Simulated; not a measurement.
# Ag3Ca3As3, PBE: a self-consistent calculation at fixed positions

Program: an electronic-structure code (development build), plane waves with its own PAW datasets. The cell is a slab in vacuum. It was generated, and needn't be a real material.

## Input

Lengths are in Å, energies in eV and positions fractional. Keys for the starting density, mixing and convergence are left out.

```yaml
crystal:
  lattice:
    - [8.348262, 0.0, 0.0]
    - [-2.776998, 6.431671, 0.0]
    - [0.0, 0.0, 20.16372419]
  atoms:
    - { symbol: Ag, position: [0.48756, 0.101284, 0.53232964] }
    - { symbol: Ag, position: [0.818131, 0.78989, 0.45305736] }
    - { symbol: Ag, position: [0.311855, 0.397907, 0.57845089] }
    - { symbol: Ca, position: [0.863374, 0.146034, 0.56367802] }
    - { symbol: Ca, position: [0.418607, 0.420086, 0.42154911] }
    - { symbol: Ca, position: [0.15444, 0.668056, 0.4985285] }
    - { symbol: As, position: [0.548133, 0.768939, 0.53445353] }
    - { symbol: As, position: [0.762271, 0.354552, 0.4636068] }
    - { symbol: As, position: [0.147128, 0.059785, 0.48669407] }
kpoints:
  mp_grid: { grid: [3, 3, 1], shift: [0.5, 0.0, 0.0] }
magnetization:
  spin_polarized: false
scf:
  occupations: { method: fermi_dirac, width: 0.0808 }
  lower_state_search: "off"
hamiltonian:
  pseudopotentials: { kind: paw }
  xc: pbe
efield:
  axis: 3
  dipole_correction: true
basis:
  ecutwfc: 420
```

## Result

- Free energy: -42791.4114 eV per cell, -4754.6013 eV per atom (its zero depends on the PAW datasets)
- Energy extrapolated to zero smearing: -42791.3770 eV per cell
- Valence electrons: 132
- k-points at the start of the run: 5
- Spin: not polarised

Electrons near each atom are the smooth valence density's integral over a sphere (radii in Å: Ag 1.40, Ca 1.40, As 1.40). The spheres may overlap, only waves up to 11 Å⁻¹ are summed, and the values aren't ionic charges.

| Atom | Electrons |
|---|---|
| Ag 1 | 18.05 |
| Ag 2 | 17.94 |
| Ag 3 | 17.94 |
| Ca 4 | 8.43 |
| Ca 5 | 8.36 |
| Ca 6 | 8.40 |
| As 7 | 13.98 |
| As 8 | 13.90 |
| As 9 | 13.99 |

Long-wave Fourier components of the smooth valence density, as its integral over the cell times exp(-iG·r), in electrons:

| h k l | d, Å | Re | Im |
|---|---|---|---|
| 0 0 1 | 20.164 | -124 | 4.92 |
| 0 0 2 | 10.082 | 103 | -8.29 |
| 1 0 0 | 7.664 | -17.9 | 0.63 |
| 1 0 1 | 7.164 | 25.8 | -8.64 |
| 1 0 -1 | 7.164 | 6.59 | 5.74 |
| 0 0 3 | 6.721 | -74.6 | 9.14 |
| 0 1 0 | 6.432 | 4.12 | -9.49 |
| 1 -1 0 | 6.310 | 19.6 | 0.69 |
| 0 1 1 | 6.128 | 0.71 | 9.21 |
| 0 1 -1 | 6.128 | -12.3 | 6.33 |
| 1 0 2 | 6.101 | -28.8 | 17.3 |
| 1 0 -2 | 6.101 | 5.46 | -10.4 |
| 1 -1 1 | 6.022 | -27.6 | -2.01 |
| 1 -1 -1 | 6.022 | -5.68 | 3.41 |

This state isn't known to be the ground state.
